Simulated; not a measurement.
# Ir2Cr2O4, r2SCAN +U with spin-orbit coupling: a self-consistent calculation at fixed positions

Program: an electronic-structure code (development build), plane waves with its own PAW datasets. The cell is a known structure type with other elements put in, at an estimated volume. It was generated, and needn't be a real material.

## Input

Lengths are in Å, energies in eV and positions fractional. Keys for the starting density, mixing and convergence are left out.

```yaml
crystal:
  lattice:
    - [2.701187, 0.0, 0.0]
    - [-1.350593, 2.339299, 0.0]
    - [0.0, 0.0, 10.613341]
  atoms:
    - { symbol: Ir, position: [0.3333, 0.6667, 0.25], spin: 1, spin_axis: [0.0, 0.0, 1.0] }
    - { symbol: Ir, position: [0.6666, 0.3333, 0.75], spin: -1, spin_axis: [0.0, 0.0, 1.0] }
    - { symbol: Cr, position: [0.0, 0.0, 0.0], spin: 3, spin_axis: [0.0, 0.0, 1.0] }
    - { symbol: Cr, position: [0.0, 0.0, 0.5], spin: -3, spin_axis: [0.0, 0.0, 1.0] }
    - { symbol: O, position: [0.3333, 0.6667, 0.0765] }
    - { symbol: O, position: [0.6666, 0.3333, 0.5765] }
    - { symbol: O, position: [0.3333, 0.6667, 0.4235] }
    - { symbol: O, position: [0.6667, 0.3334, 0.9235] }
kpoints:
  mp_grid: { grid: [8, 8, 2], shift: [0.0, 0.0, 0.0] }
magnetization:
  noncollinear: true
  spin_orbit: true
scf:
  occupations: { method: fermi_dirac }
hamiltonian:
  pseudopotentials: { kind: paw_fr }
  xc: r2scan
  hubbard:
    projectors: all-electron-ortho-atomic
    sites:
      - { species: Cr, l: d, u_eff: 6.29 }
      - { species: Ir, l: d, u_eff: 3.61 }
basis:
  ecutwfc: 500
```

## Result

- Free energy: -32866.3267 eV per cell, -4108.2908 eV per atom (its zero depends on the PAW datasets)
- Energy extrapolated to zero smearing: -32866.2936 eV per cell
- Valence electrons: 86
- k-points at the start of the run: 128
- Spin: spinor wavefunctions
- Total spin moment of the cell: about (0.0, 0.0, 0.0) μB

Electrons near each atom are the smooth valence density's integral over a sphere (radii in Å: Ir 1.40, Cr 1.40, O 0.95). The spheres may overlap, only waves up to 11 Å⁻¹ are summed, and the values aren't ionic charges. The spin moments are the program's own, under a smooth weight round each atom that overlaps its neighbours', so an atom can show some of a neighbour's spin and they needn't add up to the total.

| Atom | Electrons | Spin moment (x, y, z), μB |
|---|---|---|
| Ir 1 | 16.90 | 0.00, 0.00, 0.08 |
| Ir 2 | 16.90 | 0.00, 0.00, -0.08 |
| Cr 3 | 17.16 | 0.00, 0.00, 2.62 |
| Cr 4 | 17.16 | 0.00, 0.00, -2.62 |
| O 5 | 6.29 | 0.00, 0.00, 0.82 |
| O 6 | 6.29 | 0.00, 0.00, -0.82 |
| O 7 | 6.29 | 0.00, 0.00, -0.79 |
| O 8 | 6.29 | 0.00, 0.00, 0.79 |

Eigenvalues of the Hubbard occupation matrices (spin and orbital together):

- Ir 1 5d: 0.46 0.46 0.76 0.78 0.78 0.82 0.91 0.94 0.95 0.97
- Ir 2 5d: 0.46 0.46 0.76 0.78 0.78 0.82 0.91 0.94 0.95 0.97
- Cr 3 3d: 0.09 0.10 0.10 0.27 0.27 0.34 0.34 0.98 0.98 0.98
- Cr 4 3d: 0.09 0.10 0.10 0.27 0.27 0.34 0.34 0.98 0.98 0.98

Long-wave Fourier components of the smooth valence density, as its integral over the cell times exp(-iG·r), in electrons:

| h k l | d, Å | Re | Im |
|---|---|---|---|
| 0 0 2 | 5.307 | 8.20 | 0.00 |
| 0 0 4 | 2.653 | 29.4 | 0.00 |
| 0 1 0 | 2.339 | 0.79 | 0.00 |
| 1 0 0 | 2.339 | 0.78 | 0.00 |
| 1 -1 0 | 2.339 | 0.78 | 0.00 |
| 0 1 1 | 2.284 | 18.1 | 0.00 |
| 0 1 -1 | 2.284 | -18.1 | 0.00 |
| 1 0 1 | 2.284 | -18.1 | 0.00 |
| 1 0 -1 | 2.284 | 18.1 | 0.01 |
| 1 -1 1 | 2.284 | 18.1 | 0.01 |
| 1 -1 -1 | 2.284 | -18.1 | -0.01 |
| 0 1 2 | 2.140 | 16.8 | 0.00 |
| 0 1 -2 | 2.140 | 16.8 | 0.00 |
| 1 0 2 | 2.140 | 16.8 | 0.00 |

This state isn't known to be the ground state.
